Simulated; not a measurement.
# Sn4Cu4Gd3, PBE: a self-consistent calculation at fixed positions

Program: an electronic-structure code (development build), plane waves with its own PAW datasets. The cell is strained, with displaced atoms. It was generated, and needn't be a real material.

## Input

Lengths are in Å, energies in eV and positions fractional. Keys for the starting density, mixing and convergence are left out.

```yaml
crystal:
  lattice:
    - [0.119652, -0.014843, 4.538004]
    - [-0.216177, -6.788325, 0.023045]
    - [7.339105, 3.630911, -2.083463]
  atoms:
    - { symbol: Sn, position: [0.520925, 0.801445, 0.980555] }
    - { symbol: Sn, position: [0.482192, 0.150318, 0.957725] }
    - { symbol: Cu, position: [0.305617, 0.148785, 0.655303] }
    - { symbol: Cu, position: [0.635404, 0.855994, 0.316217] }
    - { symbol: Cu, position: [0.357432, 0.497816, 0.656955] }
    - { symbol: Cu, position: [0.665789, 0.497953, 0.328276] }
    - { symbol: Gd, position: [0.017182, 0.490304, 0.003899] }
    - { symbol: Gd, position: [0.17615, 0.132271, 0.24041] }
    - { symbol: Gd, position: [0.862564, 0.878309, 0.759239] }
    - { symbol: Sn, position: [0.261467, 0.708698, 0.414862] }
    - { symbol: Sn, position: [0.816501, 0.279864, 0.590495] }
kpoints:
  mp_grid: { grid: [4, 3, 3], shift: [0.0, 0.5, 0.0] }
magnetization:
  spin_polarized: false
scf:
  occupations: { method: fermi_dirac }
  lower_state_search: "off"
hamiltonian:
  pseudopotentials: { kind: paw }
  xc: pbe
basis:
  ecutwfc: 420
```

## Result

- Free energy: -78575.6430 eV per cell, -7143.2403 eV per atom (its zero depends on the PAW datasets)
- Energy extrapolated to zero smearing: -78574.3646 eV per cell
- Valence electrons: 186
- k-points at the start of the run: 19
- Spin: not polarised

Electrons near each atom are the smooth valence density's integral over a sphere (radii in Å: Sn 1.40, Cu 1.40, Gd 1.40). The spheres may overlap, only waves up to 11 Å⁻¹ are summed, and the values aren't ionic charges.

| Atom | Electrons |
|---|---|
| Sn 1 | 12.70 |
| Sn 2 | 12.72 |
| Cu 3 | 18.75 |
| Cu 4 | 18.62 |
| Cu 5 | 18.68 |
| Cu 6 | 18.58 |
| Gd 7 | 15.88 |
| Gd 8 | 15.84 |
| Gd 9 | 15.97 |
| Sn 10 | 12.48 |
| Sn 11 | 12.47 |

Long-wave Fourier components of the smooth valence density, as the integral over the cell of the density times exp(-iG·r), in electrons:

| h k l | d, Å | Re | Im |
|---|---|---|---|
| 0 0 1 | 7.272 | -14.7 | 2.40 |
| 0 1 -1 | 6.299 | -7.05 | 0.10 |
| 0 1 0 | 5.999 | -2.26 | -0.97 |
| 1 0 0 | 4.395 | -24.6 | -5.71 |
| 1 0 -1 | 4.263 | -6.90 | -1.45 |
| 0 1 -2 | 4.067 | 20.0 | -4.82 |
| 0 1 1 | 3.830 | 23.2 | 5.78 |
| 1 1 -1 | 3.784 | 7.88 | 0.31 |
| 1 -1 0 | 3.752 | 16.5 | 7.24 |
| 0 0 2 | 3.636 | -17.4 | 1.88 |
| 1 -1 1 | 3.448 | -16.4 | 4.47 |
| 1 0 1 | 3.404 | 24.2 | 8.11 |
| 0 2 -1 | 3.389 | 3.37 | 3.40 |
| 1 1 0 | 3.370 | -22.8 | -9.77 |

This state isn't known to be the ground state. Spin polarisation was switched off, and a magnetic state may lie much lower.
